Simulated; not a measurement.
# Ni4Si2O8, PBE +U: a self-consistent calculation at fixed positions

Program: an electronic-structure code (development build), plane waves with its own PAW datasets. The cell matches entry 9005819 of the Crystallography Open Database, at 1.020 times its volume per atom.

## Input

Lengths are in Å, energies in eV and positions fractional. Keys for the starting density, mixing and convergence are left out.

```yaml
crystal:
  lattice:
    - [0.0, 4.06364567, 4.06364567]
    - [4.06364567, 0.0, 4.06364567]
    - [4.06364567, 4.06364567, 0.0]
  atoms:
    - { symbol: Ni, position: [0.625, 0.625, 0.625] }
    - { symbol: Ni, position: [0.125, 0.625, 0.625] }
    - { symbol: Ni, position: [0.625, 0.625, 0.125] }
    - { symbol: Ni, position: [0.625, 0.125, 0.625] }
    - { symbol: Si, position: [0.0, 0.0, 0.0] }
    - { symbol: Si, position: [0.25, 0.25, 0.25] }
    - { symbol: O, position: [0.3687, 0.3687, 0.3687] }
    - { symbol: O, position: [0.3561, 0.8813, 0.8813] }
    - { symbol: O, position: [0.3687, 0.3687, 0.8939] }
    - { symbol: O, position: [0.8813, 0.3561, 0.8813] }
    - { symbol: O, position: [0.8939, 0.3687, 0.3687] }
    - { symbol: O, position: [0.8813, 0.8813, 0.8813] }
    - { symbol: O, position: [0.3687, 0.8939, 0.3687] }
    - { symbol: O, position: [0.8813, 0.8813, 0.3561] }
kpoints:
  mp_grid: { grid: [4, 4, 4], shift: [0.0, 0.0, 0.0] }
magnetization:
  spin_polarized: true
scf:
  occupations: { method: fermi_dirac }
hamiltonian:
  pseudopotentials: { kind: paw }
  xc: pbe
  hubbard:
    projectors: all-electron-ortho-atomic
    sites: [{ species: Ni, l: d, u_eff: 4.32 }]
basis:
  ecutwfc: 420
```

## Result

- Free energy: -29168.2388 eV per cell, -2083.4456 eV per atom (its zero depends on the PAW datasets)
- Energy extrapolated to zero smearing: -29168.2388 eV per cell
- Valence electrons: 128
- k-points at the start of the run: 36 (the crystal's symmetry wasn't imposed)
- Spin: collinear
- Total spin moment of the cell: about 8.0 μB

Electrons near each atom are the smooth valence density's integral over a sphere (radii in Å: Ni 1.38, Si 1.40, O 0.95). The spheres may overlap, only waves up to 11 Å⁻¹ are summed, and the values aren't ionic charges. The spin moments are the program's own, from other spheres that don't overlap.

| Atom | Electrons | Spin moment, μB |
|---|---|---|
| Ni 1 | 17.51 | 1.67 |
| Ni 2 | 17.51 | 1.67 |
| Ni 3 | 17.51 | 1.67 |
| Ni 4 | 17.51 | 1.67 |
| Si 5 | 6.45 | 0.01 |
| Si 6 | 6.45 | 0.01 |
| O 7 | 5.85 | 0.11 |
| O 8 | 5.85 | 0.11 |
| O 9 | 5.85 | 0.11 |
| O 10 | 5.85 | 0.11 |
| O 11 | 5.85 | 0.11 |
| O 12 | 5.85 | 0.11 |
| O 13 | 5.85 | 0.11 |
| O 14 | 5.85 | 0.11 |

Long-wave Fourier components of the smooth valence density, as its integral over the cell times exp(-iG·r), in electrons:

| h k l | d, Å | Re | Im |
|---|---|---|---|
| 0 0 1 | 4.692 | -18.2 | 18.2 |
| 0 1 0 | 4.692 | -18.2 | 18.2 |
| 1 0 0 | 4.692 | -18.2 | 18.2 |
| 1 1 1 | 4.692 | -18.2 | -18.2 |
| 0 1 -1 | 2.873 | 1.71 | 0.00 |
| 1 0 -1 | 2.873 | 1.71 | 0.00 |
| 1 1 2 | 2.873 | 1.71 | 0.00 |
| 1 -1 0 | 2.873 | 1.71 | 0.00 |
| 1 2 1 | 2.873 | 1.71 | 0.00 |
| 2 1 1 | 2.873 | 1.71 | 0.00 |
| 0 1 2 | 2.450 | 18.0 | 18.0 |
| 0 2 1 | 2.450 | 18.0 | 18.0 |
| 1 0 2 | 2.450 | 18.0 | 18.0 |
| 1 1 -1 | 2.450 | 18.0 | -18.0 |

This state isn't known to be the ground state.
